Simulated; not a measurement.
# Mn2Ti2As2, r2SCAN: a self-consistent calculation at fixed positions

Program: an electronic-structure code (development build), plane waves with its own PAW datasets. The cell is a known structure type with other elements put in, at an estimated volume. It was generated, and needn't be a real material.

## Input

Lengths are in Å, energies in eV and positions fractional. Keys for the starting density, mixing and convergence are left out.

```yaml
crystal:
  lattice:
    - [3.770277, 0.0, 0.0]
    - [0.0, 3.770277, 0.0]
    - [0.0, 0.0, 6.567089]
  atoms:
    - { symbol: Mn, position: [0.0, 0.5, 0.351] }
    - { symbol: Mn, position: [0.5, 0.0, 0.649] }
    - { symbol: Ti, position: [0.0, 0.0, 0.0] }
    - { symbol: Ti, position: [0.5, 0.5, 0.0] }
    - { symbol: As, position: [0.0, 0.5, 0.727] }
    - { symbol: As, position: [0.5, 0.0, 0.273] }
kpoints:
  mp_grid: { grid: [5, 5, 3], shift: [0.0, 0.0, 0.5] }
magnetization:
  spin_polarized: false
scf:
  occupations: { method: fermi_dirac }
  lower_state_search: "off"
hamiltonian:
  pseudopotentials: { kind: paw }
  xc: r2scan
basis:
  ecutwfc: 500
```

## Result

- Free energy: -22545.9330 eV per cell, -3757.6555 eV per atom (its zero depends on the PAW datasets)
- Energy extrapolated to zero smearing: -22545.7874 eV per cell
- Valence electrons: 84
- k-points at the start of the run: 12
- Spin: not polarised

Electrons near each atom are the smooth valence density's integral over a sphere (radii in Å: Mn 1.40, Ti 1.40, As 1.40). The spheres may overlap, only waves up to 11 Å⁻¹ are summed, and the values aren't ionic charges.

| Atom | Electrons |
|---|---|
| Mn 1 | 14.33 |
| Mn 2 | 14.33 |
| Ti 3 | 11.20 |
| Ti 4 | 11.20 |
| As 5 | 14.43 |
| As 6 | 14.43 |

Long-wave Fourier components of the smooth valence density, as its integral over the cell times exp(-iG·r), in electrons:

| h k l | d, Å | Re | Im |
|---|---|---|---|
| 0 0 1 | 6.567 | 1.06 | 0.00 |
| 0 0 2 | 3.284 | -11.3 | 0.00 |
| 0 1 1 | 3.270 | 0.00 | -3.33 |
| 0 1 -1 | 3.270 | 0.00 | 3.33 |
| 1 0 1 | 3.270 | 0.00 | 3.33 |
| 1 0 -1 | 3.270 | 0.00 | -3.33 |
| 1 1 0 | 2.666 | -24.6 | 0.00 |
| 1 -1 0 | 2.666 | -24.6 | 0.00 |
| 0 1 2 | 2.476 | 0.00 | -12.3 |
| 0 1 -2 | 2.476 | 0.00 | 12.3 |
| 1 0 2 | 2.476 | 0.00 | 12.3 |
| 1 0 -2 | 2.476 | 0.00 | -12.3 |
| 1 1 1 | 2.470 | 25.4 | 0.00 |
| 1 1 -1 | 2.470 | 25.4 | 0.00 |

This state isn't known to be the ground state.
